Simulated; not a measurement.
# Ho4Ga12, PBE: a self-consistent calculation at fixed positions

Program: an electronic-structure code (development build), plane waves with its own PAW datasets. The cell is strained, with displaced atoms. It was generated, and needn't be a real material.

## Input

Lengths are in Å, energies in eV and positions fractional. Keys for the starting density, mixing and convergence are left out.

```yaml
crystal:
  lattice:
    - [3.911111, 3.913017, -3.903392]
    - [-4.266824, 4.376576, 4.011239]
    - [4.137331, -0.123933, 4.005679]
  atoms:
    - { symbol: Ho, position: [0.998404, 0.000991, 0.009327] }
    - { symbol: Ho, position: [0.500659, 0.508684, 0.99522] }
    - { symbol: Ho, position: [0.7432, 0.242019, 0.50257] }
    - { symbol: Ho, position: [0.246513, 0.746378, 0.50193] }
    - { symbol: Ga, position: [0.37481, 0.120575, 0.744238] }
    - { symbol: Ga, position: [0.882591, 0.632352, 0.748897] }
    - { symbol: Ga, position: [0.120293, 0.377872, 0.256795] }
    - { symbol: Ga, position: [0.640907, 0.887425, 0.254096] }
    - { symbol: Ga, position: [0.002133, 0.994696, 0.499708] }
    - { symbol: Ga, position: [0.499069, 0.497023, 0.495323] }
    - { symbol: Ga, position: [0.749924, 0.247188, 0.999444] }
    - { symbol: Ga, position: [0.24907, 0.751972, 0.003534] }
    - { symbol: Ga, position: [0.38535, 0.133244, 0.266123] }
    - { symbol: Ga, position: [0.871853, 0.622393, 0.239891] }
    - { symbol: Ga, position: [0.121862, 0.38092, 0.746458] }
    - { symbol: Ga, position: [0.62512, 0.88108, 0.746468] }
kpoints:
  mp_grid: { grid: [3, 3, 3], shift: [0.5, 0.5, 0.5] }
magnetization:
  spin_polarized: false
scf:
  occupations: { method: fermi_dirac }
  lower_state_search: "off"
hamiltonian:
  pseudopotentials: { kind: paw }
  xc: pbe
basis:
  ecutwfc: 420
```

## Result

- Free energy: -90670.4754 eV per cell, -5666.9047 eV per atom (its zero depends on the PAW datasets)
- Energy extrapolated to zero smearing: -90669.2594 eV per cell
- Valence electrons: 240
- k-points at the start of the run: 14
- Spin: not polarised

Electrons near each atom are the smooth valence density's integral over a sphere (radii in Å: Ho 1.40, Ga 1.40). The spheres may overlap, only waves up to 11 Å⁻¹ are summed, and the values aren't ionic charges.

| Atom | Electrons |
|---|---|
| Ho 1 | 19.20 |
| Ho 2 | 19.18 |
| Ho 3 | 19.27 |
| Ho 4 | 19.21 |
| Ga 5 | 12.11 |
| Ga 6 | 12.10 |
| Ga 7 | 12.10 |
| Ga 8 | 12.13 |
| Ga 9 | 12.13 |
| Ga 10 | 12.11 |
| Ga 11 | 12.11 |
| Ga 12 | 12.10 |
| Ga 13 | 12.10 |
| Ga 14 | 12.09 |
| Ga 15 | 12.08 |
| Ga 16 | 12.08 |

Long-wave Fourier components of the smooth valence density, as its integral over the cell times exp(-iG·r), in electrons:

| h k l | d, Å | Re | Im |
|---|---|---|---|
| 0 1 0 | 6.947 | 1.45 | 0.63 |
| 1 0 0 | 6.442 | 0.67 | 1.56 |
| 0 0 1 | 5.752 | -2.28 | -0.50 |
| 1 -1 0 | 5.674 | -1.87 | 0.64 |
| 0 1 -1 | 4.550 | -0.26 | 2.83 |
| 1 0 -1 | 4.322 | 0.22 | 3.07 |
| 0 1 1 | 4.320 | -2.65 | 1.76 |
| 1 0 1 | 4.260 | 3.22 | 0.90 |
| 1 1 0 | 4.132 | 23.5 | 5.83 |
| 1 -1 1 | 4.101 | 23.2 | -0.74 |
| 1 -1 -1 | 3.980 | 22.6 | 3.17 |
| 1 -2 0 | 3.547 | -1.25 | -2.22 |
| 0 2 0 | 3.474 | 2.26 | -3.18 |
| 1 1 -1 | 3.423 | 0.67 | -2.65 |

This state isn't known to be the ground state.
